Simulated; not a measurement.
# N4Be4Ca2, PBE: a self-consistent calculation at fixed positions

Program: an electronic-structure code (development build), plane waves with its own PAW datasets. The cell is strained, with displaced atoms. It was generated, and needn't be a real material.

## Input

Lengths are in Å, energies in eV and positions fractional. Keys for the starting density, mixing and convergence are left out.

```yaml
crystal:
  lattice:
    - [-2.852725, 2.795739, 3.434152]
    - [2.802788, -2.706164, 3.321372]
    - [2.822793, 2.676232, -3.36174]
  atoms:
    - { symbol: "N", position: [0.316801, 0.834208, 0.174449] }
    - { symbol: "N", position: [0.794185, 0.639464, 0.469083] }
    - { symbol: "N", position: [0.65968, 0.161568, 0.818416] }
    - { symbol: "N", position: [0.126757, 0.305575, 0.464625] }
    - { symbol: Be, position: [0.869161, 0.379067, 0.255384] }
    - { symbol: Be, position: [0.386617, 0.129498, 0.495502] }
    - { symbol: Be, position: [0.130534, 0.625445, 0.777713] }
    - { symbol: Be, position: [0.604425, 0.880504, 0.507501] }
    - { symbol: Ca, position: [0.253659, 0.249604, 0.997368] }
    - { symbol: Ca, position: [0.745829, 0.729777, 0.0024] }
kpoints:
  mp_grid: { grid: [4, 4, 5], shift: [0.0, 0.0, 0.0] }
magnetization:
  spin_polarized: false
scf:
  occupations: { method: fermi_dirac }
  lower_state_search: "off"
hamiltonian:
  pseudopotentials: { kind: paw }
  xc: pbe
basis:
  ecutwfc: 420
```

## Result

- Free energy: -5550.5254 eV per cell, -555.0525 eV per atom (its zero depends on the PAW datasets)
- Energy extrapolated to zero smearing: -5550.5254 eV per cell
- Valence electrons: 48
- k-points at the start of the run: 42
- Spin: not polarised

Electrons near each atom are the smooth valence density's integral over a sphere (radii in Å: N 1.02, Be 1.31, Ca 1.40). The spheres may overlap, only waves up to 11 Å⁻¹ are summed, and the values aren't ionic charges.

| Atom | Electrons |
|---|---|
| N 1 | 5.19 |
| N 2 | 5.02 |
| N 3 | 5.15 |
| N 4 | 5.04 |
| Be 5 | 4.27 |
| Be 6 | 4.23 |
| Be 7 | 3.48 |
| Be 8 | 4.28 |
| Ca 9 | 8.59 |
| Ca 10 | 8.59 |

Long-wave Fourier components of the smooth valence density, as the integral over the cell of the density times exp(-iG·r), in electrons:

| h k l | d, Å | Re | Im |
|---|---|---|---|
| 1 0 -1 | 4.353 | 0.52 | 0.01 |
| 1 0 0 | 4.307 | -0.43 | 0.76 |
| 0 1 0 | 4.292 | -0.68 | -0.80 |
| 0 1 -1 | 4.197 | -1.51 | -0.05 |
| 1 -1 0 | 3.942 | 7.41 | -1.10 |
| 0 0 1 | 3.901 | 7.36 | -1.66 |
| 1 1 -1 | 3.377 | 6.09 | 1.50 |
| 1 -1 -1 | 2.812 | 4.73 | -0.35 |
| 1 -1 1 | 2.735 | 4.16 | -1.80 |
| 2 0 -1 | 2.602 | -14.0 | -0.01 |
| 1 1 0 | 2.564 | -12.9 | -2.90 |
| 1 1 -2 | 2.542 | -14.1 | -0.53 |
| 0 2 -1 | 2.529 | -13.3 | -0.90 |
| 2 -1 -1 | 2.374 | -8.38 | -0.95 |

This state isn't known to be the ground state.
